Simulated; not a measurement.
# AuSc, r2SCAN: a self-consistent calculation at fixed positions

Program: an electronic-structure code (development build), plane waves with its own PAW datasets. The cell is a known structure type with other elements put in, then strained and with its atoms displaced. It was generated, and needn't be a real material.

## Input

Lengths are in Å, energies in eV and positions fractional. Keys for the starting density, mixing and convergence are left out.

```yaml
crystal:
  lattice:
    - [3.378296, -0.043829, -0.043093]
    - [-0.043829, 3.401193, 0.007414]
    - [-0.043093, 0.007414, 3.404078]
  atoms:
    - { symbol: Au, position: [0.976613, 0.031804, 0.016243] }
    - { symbol: Sc, position: [0.513749, 0.477849, 0.465611] }
kpoints:
  mp_grid: { grid: [5, 5, 5], shift: [0.5, 0.0, 0.5] }
magnetization:
  spin_polarized: false
scf:
  occupations: { method: fermi_dirac, width: 0.0123 }
  lower_state_search: "off"
hamiltonian:
  pseudopotentials: { kind: paw }
  xc: r2scan
basis:
  ecutwfc: 500
```

## Result

- Free energy: -15305.6869 eV per cell, -7652.8434 eV per atom (its zero depends on the PAW datasets)
- Energy extrapolated to zero smearing: -15305.6860 eV per cell
- Valence electrons: 30
- k-points at the start of the run: 63
- Spin: not polarised

Electrons near each atom are the smooth valence density's integral over a sphere (radii in Å: Au 1.40, Sc 1.40). The spheres may overlap, only waves up to 11 Å⁻¹ are summed, and the values aren't ionic charges.

| Atom | Electrons |
|---|---|
| Au 1 | 17.99 |
| Sc 2 | 9.50 |

Long-wave Fourier components of the smooth valence density, as its integral over the cell times exp(-iG·r), in electrons:

| h k l | d, Å | Re | Im |
|---|---|---|---|
| 0 0 1 | 3.403 | 6.19 | -2.85 |
| 0 1 0 | 3.400 | 5.87 | -3.58 |
| 1 0 0 | 3.377 | 5.95 | 2.51 |
| 1 0 -1 | 2.428 | 13.9 | 0.79 |
| 1 -1 0 | 2.428 | 13.7 | 2.03 |
| 0 1 1 | 2.410 | 13.5 | -0.99 |
| 0 1 -1 | 2.401 | 14.2 | -1.29 |
| 1 0 1 | 2.367 | 13.9 | 1.04 |
| 1 1 0 | 2.366 | 14.0 | -0.22 |
| 1 -1 -1 | 1.996 | 2.51 | 4.76 |
| 1 -1 1 | 1.957 | 2.50 | 1.65 |
| 1 1 -1 | 1.956 | 2.74 | 0.97 |
| 1 1 1 | 1.929 | 2.67 | -2.04 |
| 0 0 2 | 1.702 | 7.83 | 0.25 |

This state isn't known to be the ground state.
